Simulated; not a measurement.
# Ba2CaOsO6, HSE06: a self-consistent calculation at fixed positions

Program: an electronic-structure code (development build), plane waves with its own PAW datasets. The cell matches entry 1529019 of the Crystallography Open Database, at 0.997 times its volume per atom.

## Input

Lengths are in Å, energies in eV and positions fractional. Keys for the starting density, mixing and convergence are left out.

```yaml
crystal:
  lattice:
    - [0.0, 4.175269, 4.175269]
    - [4.175269, 0.0, 4.175269]
    - [4.175269, 4.175269, 0.0]
  atoms:
    - { symbol: Ba, position: [0.25, 0.25, 0.25] }
    - { symbol: Ba, position: [0.75, 0.75, 0.75] }
    - { symbol: Ca, position: [0.5, 0.5, 0.5] }
    - { symbol: Os, position: [0.0, 0.0, 0.0] }
    - { symbol: O, position: [0.767, 0.233, 0.233] }
    - { symbol: O, position: [0.233, 0.767, 0.233] }
    - { symbol: O, position: [0.233, 0.767, 0.767] }
    - { symbol: O, position: [0.767, 0.233, 0.767] }
    - { symbol: O, position: [0.233, 0.233, 0.767] }
    - { symbol: O, position: [0.767, 0.767, 0.233] }
kpoints:
  mp_grid: { grid: [2, 2, 2], shift: [0, 0, 0] }
magnetization:
  spin_polarized: false
scf:
  occupations: { method: gaussian, width: 0.0512 }
hamiltonian:
  pseudopotentials: { kind: paw }
  xc: hse06
basis:
  ecutwfc: 420
```

## Result

The hybrid ran on the mesh above. Its free energy and density were then corrected to a 4×4×4 mesh, by adding the change that a PBE run showed between the two meshes.

- Free energy: -28522.1122 eV per cell, -2852.2112 eV per atom (its zero depends on the PAW datasets)
- Valence electrons: 82
- k-points at the start of the run: 3
- Spin: not polarised

Electrons near each atom are the smooth valence density's integral over a sphere (radii in Å: Ba 1.40, Ca 1.40, Os 1.40, O 0.95). The spheres may overlap, only waves up to 11 Å⁻¹ are summed, and the values aren't ionic charges.

| Atom | Electrons |
|---|---|
| Ba 1 | 7.35 |
| Ba 2 | 7.35 |
| Ca 3 | 8.89 |
| Os 4 | 15.57 |
| O 5 | 5.72 |
| O 6 | 5.72 |
| O 7 | 5.72 |
| O 8 | 5.72 |
| O 9 | 5.72 |
| O 10 | 5.72 |

Long-wave Fourier components of the smooth valence density, as its integral over the cell times exp(-iG·r), in electrons:

| h k l | d, Å | Re | Im |
|---|---|---|---|
| 0 0 1 | 4.821 | 8.09 | 0.00 |
| 0 1 0 | 4.821 | 8.09 | 0.00 |
| 1 0 0 | 4.821 | 8.09 | 0.00 |
| 1 1 1 | 4.821 | 8.09 | 0.00 |
| 0 1 1 | 4.175 | 18.3 | 0.00 |
| 1 0 1 | 4.175 | 18.3 | 0.00 |
| 1 1 0 | 4.175 | 18.3 | 0.00 |
| 0 1 -1 | 2.952 | 12.3 | 0.00 |
| 1 0 -1 | 2.952 | 12.3 | 0.00 |
| 1 1 2 | 2.952 | 12.3 | 0.00 |
| 1 2 1 | 2.952 | 12.3 | 0.00 |
| 1 -1 0 | 2.952 | 12.3 | 0.00 |
| 2 1 1 | 2.952 | 12.3 | 0.00 |
| 0 1 2 | 2.518 | 1.56 | 0.00 |

This state isn't known to be the ground state.
